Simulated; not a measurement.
# Ga6Ta10, r2SCAN: a self-consistent calculation at fixed positions

Program: an electronic-structure code (development build), plane waves with its own PAW datasets. The cell is a slab in vacuum. It was generated, and needn't be a real material.

## Input

Lengths are in Å, energies in eV and positions fractional. Keys for the starting density, mixing and convergence are left out.

```yaml
crystal:
  lattice:
    - [7.706979, 0.0, 0.0]
    - [3.957395, 8.544073, 0.0]
    - [0.0, 0.0, 14.710532]
  atoms:
    - { symbol: Ga, position: [0.533111, 0.264017, 0.2627] }
    - { symbol: Ga, position: [0.087157, 0.431882, 0.122995] }
    - { symbol: Ga, position: [0.657239, 0.875438, 0.093833] }
    - { symbol: Ga, position: [0.648032, 0.288367, 0.055625] }
    - { symbol: Ga, position: [0.124377, 0.130816, 0.205104] }
    - { symbol: Ga, position: [0.55719, 0.689165, 0.238072] }
    - { symbol: Ta, position: [0.481416, 0.000263, 0.255191] }
    - { symbol: Ta, position: [0.788564, 0.390038, 0.213397] }
    - { symbol: Ta, position: [0.6974, 0.583139, 0.062211] }
    - { symbol: Ta, position: [0.419606, 0.17234, 0.110489] }
    - { symbol: Ta, position: [0.866638, 0.018207, 0.155053] }
    - { symbol: Ta, position: [0.994155, 0.205308, 0.013949] }
    - { symbol: Ta, position: [0.29631, 0.877877, 0.093644] }
    - { symbol: Ta, position: [0.342055, 0.543196, 0.163971] }
    - { symbol: Ta, position: [0.023845, 0.733681, 0.026708] }
    - { symbol: Ta, position: [0.923371, 0.684002, 0.232409] }
kpoints:
  mp_grid: { grid: [3, 2, 1], shift: [0.5, 0.5, 0.0] }
magnetization:
  spin_polarized: false
scf:
  occupations: { method: gaussian, width: 0.0427 }
  lower_state_search: "off"
hamiltonian:
  pseudopotentials: { kind: paw }
  xc: r2scan
basis:
  ecutwfc: 500
```

## Result

- Free energy: -122164.1839 eV per cell, -7635.2615 eV per atom (its zero depends on the PAW datasets)
- Energy extrapolated to zero smearing: -122164.1729 eV per cell
- Valence electrons: 208
- k-points at the start of the run: 3
- Spin: not polarised

Electrons near each atom are the smooth valence density's integral over a sphere (radii in Å: Ga 1.40, Ta 1.40). The spheres may overlap, only waves up to 11 Å⁻¹ are summed, and the values aren't ionic charges.

| Atom | Electrons |
|---|---|
| Ga 1 | 12.09 |
| Ga 2 | 12.27 |
| Ga 3 | 12.44 |
| Ga 4 | 12.30 |
| Ga 5 | 12.31 |
| Ga 6 | 12.22 |
| Ta 7 | 11.16 |
| Ta 8 | 11.02 |
| Ta 9 | 10.93 |
| Ta 10 | 11.23 |
| Ta 11 | 10.91 |
| Ta 12 | 10.85 |
| Ta 13 | 10.85 |
| Ta 14 | 10.88 |
| Ta 15 | 10.84 |
| Ta 16 | 10.82 |

Long-wave Fourier components of the smooth valence density, as its integral over the cell times exp(-iG·r), in electrons:

| h k l | d, Å | Re | Im |
|---|---|---|---|
| 0 0 1 | 14.710 | 109 | -140 |
| 0 1 0 | 8.544 | 1.46 | -9.17 |
| 0 1 1 | 7.388 | -6.03 | -4.45 |
| 0 1 -1 | 7.388 | 6.57 | -2.49 |
| 0 0 2 | 7.355 | -25.7 | -101 |
| 1 1 0 | 7.057 | -9.65 | -7.87 |
| 1 0 0 | 6.993 | -9.81 | 18.5 |
| 1 1 1 | 6.363 | -4.55 | 7.50 |
| 1 1 -1 | 6.363 | 4.79 | -16.2 |
| 1 0 1 | 6.316 | 19.2 | 26.5 |
| 1 0 -1 | 6.316 | -1.74 | -8.57 |
| 0 1 2 | 5.574 | -1.73 | 2.60 |
| 0 1 -2 | 5.574 | 2.37 | 2.99 |
| 1 1 2 | 5.092 | 8.25 | 8.53 |

This state isn't known to be the ground state.
